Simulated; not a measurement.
# Gd5Ge10, a composed functional: a self-consistent calculation at fixed positions

Program: an electronic-structure code (development build), plane waves with its own PAW datasets. The cell is a crystal's, with a point defect. It was generated, and needn't be a real material.

## Input

Lengths are in Å, energies in eV and positions fractional. Keys for the starting density, mixing and convergence are left out.

```yaml
crystal:
  lattice:
    - [-5.814901, -0.000951, -0.005233]
    - [2.913686, 0.000323, 6.945542]
    - [2.908878, 8.739433, 0.002424]
  atoms:
    - { symbol: Gd, position: [0.004182, 0.987475, 0.017366] }
    - { symbol: Gd, position: [0.25124, 0.48192, 0.546723] }
    - { symbol: Gd, position: [0.601134, 0.521738, 0.166972] }
    - { symbol: Gd, position: [0.95508, 0.536303, 0.845257] }
    - { symbol: Gd, position: [0.629053, 0.00159, 0.35704] }
    - { symbol: Ge, position: [0.390761, 0.872979, 0.009637] }
    - { symbol: Ge, position: [0.727731, 0.424154, 0.509611] }
    - { symbol: Ge, position: [0.906766, 0.320957, 0.114816] }
    - { symbol: Ge, position: [0.348761, 0.316655, 0.85271] }
    - { symbol: Ge, position: [0.741241, 0.767126, 0.660402] }
    - { symbol: Ge, position: [0.055084, 0.841905, 0.362405] }
    - { symbol: Ge, position: [0.176969, 0.667186, 0.172794] }
    - { symbol: Ge, position: [0.505597, 0.686999, 0.837298] }
    - { symbol: Ge, position: [0.896934, 0.208296, 0.677334] }
    - { symbol: Ge, position: [0.250248, 0.189038, 0.306579] }
kpoints:
  mp_grid: { grid: [4, 3, 2], shift: [0.5, 0.0, 0.5] }
magnetization:
  spin_polarized: false
scf:
  occupations: { method: gaussian, width: 0.0903 }
  lower_state_search: standard
hamiltonian:
  pseudopotentials: { kind: paw }
  xc: { exchange: r2scan, correlation: pbe }
basis:
  ecutwfc: 500
```

## Result

- Free energy: -89714.2233 eV per cell, -5980.9482 eV per atom (its zero depends on the PAW datasets)
- Energy extrapolated to zero smearing: -89714.1895 eV per cell
- Valence electrons: 230
- k-points at the start of the run: 12
- Spin: not polarised

Electrons near each atom are the smooth valence density's integral over a sphere (radii in Å: Gd 1.40, Ge 1.40). The spheres may overlap, only waves up to 11 Å⁻¹ are summed, and the values aren't ionic charges.

| Atom | Electrons |
|---|---|
| Gd 1 | 15.92 |
| Gd 2 | 15.91 |
| Gd 3 | 15.88 |
| Gd 4 | 15.99 |
| Gd 5 | 15.81 |
| Ge 6 | 13.13 |
| Ge 7 | 13.01 |
| Ge 8 | 13.00 |
| Ge 9 | 12.98 |
| Ge 10 | 13.06 |
| Ge 11 | 12.93 |
| Ge 12 | 13.26 |
| Ge 13 | 13.23 |
| Ge 14 | 13.10 |
| Ge 15 | 13.05 |

Long-wave Fourier components of the smooth valence density, as its integral over the cell times exp(-iG·r), in electrons:

| h k l | d, Å | Re | Im |
|---|---|---|---|
| 0 0 1 | 8.739 | 12.8 | -8.58 |
| 0 1 0 | 6.943 | -23.3 | 7.26 |
| 0 1 -1 | 5.436 | 3.94 | 34.3 |
| 0 1 1 | 5.436 | 2.42 | -10.5 |
| 1 -1 -1 | 5.131 | 19.6 | -14.5 |
| 1 -1 0 | 5.130 | 5.92 | 11.4 |
| 1 0 -1 | 5.125 | 16.9 | -15.0 |
| 1 0 0 | 5.124 | 12.3 | 2.07 |
| 0 0 2 | 4.370 | -3.55 | 0.44 |
| 1 -1 -2 | 3.948 | -30.6 | -7.54 |
| 1 -1 1 | 3.947 | -25.3 | 7.48 |
| 1 0 -2 | 3.945 | -16.4 | 9.66 |
| 1 0 1 | 3.944 | -10.6 | -14.5 |
| 0 1 -2 | 3.698 | 10.4 | -21.6 |

This state isn't known to be the ground state.
